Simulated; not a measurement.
# Ge4LiNi6, PBE: a self-consistent calculation at fixed positions

Program: an electronic-structure code (development build), plane waves with its own PAW datasets. The cell is a known structure type with other elements put in, at an estimated volume. It was generated, and needn't be a real material.

## Input

Lengths are in Å, energies in eV and positions fractional. Keys for the starting density, mixing and convergence are left out.

```yaml
crystal:
  lattice:
    - [4.928249, 0.0, 0.0]
    - [-2.464124, 4.26799, 0.0]
    - [0.0, -2.845324, 6.401673]
  atoms:
    - { symbol: Ge, position: [0.333, 0.666, 0.999] }
    - { symbol: Ge, position: [0.667, 0.334, 0.001] }
    - { symbol: Li, position: [0.0, 0.0, 0.0] }
    - { symbol: Ni, position: [0.603, 0.706, 0.309] }
    - { symbol: Ni, position: [0.603, 0.206, 0.309] }
    - { symbol: Ni, position: [0.103, 0.706, 0.309] }
    - { symbol: Ni, position: [0.397, 0.294, 0.691] }
    - { symbol: Ni, position: [0.897, 0.294, 0.691] }
    - { symbol: Ni, position: [0.397, 0.794, 0.691] }
    - { symbol: Ge, position: [0.126, 0.252, 0.378] }
    - { symbol: Ge, position: [0.874, 0.748, 0.622] }
kpoints:
  mp_grid: { grid: [4, 5, 3], shift: [0.0, 0.0, 0.0] }
magnetization:
  spin_polarized: false
scf:
  occupations: { method: fermi_dirac, width: 0.013 }
  lower_state_search: "off"
hamiltonian:
  pseudopotentials: { kind: paw }
  xc: pbe
basis:
  ecutwfc: 420
```

## Result

- Free energy: -52426.2887 eV per cell, -4766.0262 eV per atom (its zero depends on the PAW datasets)
- Energy extrapolated to zero smearing: -52426.2861 eV per cell
- Valence electrons: 167
- k-points at the start of the run: 31
- Spin: not polarised

Electrons near each atom are the smooth valence density's integral over a sphere (radii in Å: Ge 1.40, Li 1.40, Ni 1.38). The spheres may overlap, only waves up to 11 Å⁻¹ are summed, and the values aren't ionic charges.

| Atom | Electrons |
|---|---|
| Ge 1 | 13.25 |
| Ge 2 | 13.25 |
| Li 3 | 2.89 |
| Ni 4 | 18.07 |
| Ni 5 | 18.07 |
| Ni 6 | 18.07 |
| Ni 7 | 18.07 |
| Ni 8 | 18.07 |
| Ni 9 | 18.07 |
| Ge 10 | 13.42 |
| Ge 11 | 13.42 |

Long-wave Fourier components of the smooth valence density, as its integral over the cell times exp(-iG·r), in electrons:

| h k l | d, Å | Re | Im |
|---|---|---|---|
| 0 0 1 | 6.402 | -26.9 | 0.00 |
| 1 0 0 | 4.166 | -17.8 | 0.00 |
| 1 -1 0 | 4.166 | -17.8 | 0.00 |
| 0 1 -1 | 4.166 | -17.8 | 0.00 |
| 1 0 -1 | 3.900 | -17.5 | 0.00 |
| 1 -1 1 | 3.900 | -17.5 | 0.00 |
| 0 1 0 | 3.900 | -17.5 | 0.00 |
| 0 0 2 | 3.201 | -39.6 | 0.00 |
| 1 0 1 | 3.190 | -4.01 | 0.00 |
| 1 -1 -1 | 3.190 | -4.01 | 0.00 |
| 0 1 -2 | 3.190 | -4.00 | 0.00 |
| 1 0 -2 | 2.855 | 5.85 | 0.00 |
| 1 -1 2 | 2.855 | 5.85 | 0.00 |
| 0 1 1 | 2.855 | 5.85 | 0.00 |

This state isn't known to be the ground state.
